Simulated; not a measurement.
# F6CrHg, PBE +U: a self-consistent calculation at fixed positions

Program: an electronic-structure code (development build), plane waves with its own PAW datasets. The cell is strained, with displaced atoms. It was generated, and needn't be a real material.

## Input

Lengths are in Å, energies in eV and positions fractional. Keys for the starting density, mixing and convergence are left out.

```yaml
crystal:
  lattice:
    - [5.11627, 0.062413, -0.025684]
    - [-2.504084, 4.557151, 0.083897]
    - [-0.05985, -2.982821, 4.861041]
  atoms:
    - { symbol: F, position: [0.266999, 0.869325, 0.812858] }
    - { symbol: F, position: [0.924678, 0.19629, 0.784881] }
    - { symbol: F, position: [0.619562, 0.562431, 0.822373] }
    - { symbol: F, position: [0.760958, 0.120533, 0.200855] }
    - { symbol: F, position: [0.070287, 0.813505, 0.190485] }
    - { symbol: F, position: [0.401738, 0.473022, 0.218521] }
    - { symbol: Cr, position: [0.035854, 0.032179, 0.009744] }
    - { symbol: Hg, position: [0.485948, 0.949026, 0.479324] }
kpoints:
  mp_grid: { grid: [4, 5, 4], shift: [0.5, 0.5, 0.5] }
magnetization:
  spin_polarized: true
scf:
  occupations: { method: cold, width: 0.1328 }
hamiltonian:
  pseudopotentials: { kind: paw }
  xc: pbe
  hubbard:
    projectors: all-electron-ortho-atomic
    sites: [{ species: Cr, l: d, u_eff: 4.67 }]
basis:
  ecutwfc: 420
```

## Result

- Free energy: -22036.1937 eV per cell, -2754.5242 eV per atom (its zero depends on the PAW datasets)
- Energy extrapolated to zero smearing: -22036.1921 eV per cell
- Valence electrons: 76
- k-points at the start of the run: 40
- Spin: collinear
- Total spin moment of the cell: about 2.0 μB

Electrons near each atom are the smooth valence density's integral over a sphere (radii in Å: F 0.96, Cr 1.40, Hg 1.40). The spheres may overlap, only waves up to 11 Å⁻¹ are summed, and the values aren't ionic charges. The spin moments are the program's own, from other spheres that don't overlap.

| Atom | Electrons | Spin moment, μB |
|---|---|---|
| F 1 | 6.67 | -0.09 |
| F 2 | 6.65 | -0.10 |
| F 3 | 6.58 | -0.21 |
| F 4 | 6.67 | -0.10 |
| F 5 | 6.67 | -0.09 |
| F 6 | 6.71 | -0.07 |
| Cr 7 | 13.90 | 2.24 |
| Hg 8 | 18.36 | -0.12 |

Eigenvalues of the Hubbard occupation matrices (spin up; spin down):

- Cr 7 3d: 0.28 0.31 0.82 0.95 0.96; 0.07 0.08 0.09 0.19 0.22

Long-wave Fourier components of the smooth valence density, as its integral over the cell times exp(-iG·r), in electrons:

| h k l | d, Å | Re | Im |
|---|---|---|---|
| 0 0 1 | 4.906 | 7.57 | -3.18 |
| 0 1 -1 | 4.340 | -3.40 | -2.49 |
| 1 0 0 | 4.323 | -3.45 | -2.90 |
| 1 -1 0 | 4.263 | -2.73 | 4.80 |
| 0 1 0 | 3.948 | 25.6 | 3.97 |
| 1 0 -1 | 3.837 | 25.8 | -1.98 |
| 1 -1 1 | 3.751 | 25.5 | -5.23 |
| 1 -1 -1 | 2.863 | 19.5 | -3.61 |
| 1 0 1 | 2.861 | 19.4 | 0.40 |
| 0 1 -2 | 2.827 | 21.0 | 2.93 |
| 1 1 -1 | 2.653 | 3.83 | 0.85 |
| 1 -2 1 | 2.597 | 4.94 | -3.74 |
| 2 -1 0 | 2.558 | 2.36 | -2.41 |
| 0 1 1 | 2.513 | -1.59 | -4.91 |

This state isn't known to be the ground state.
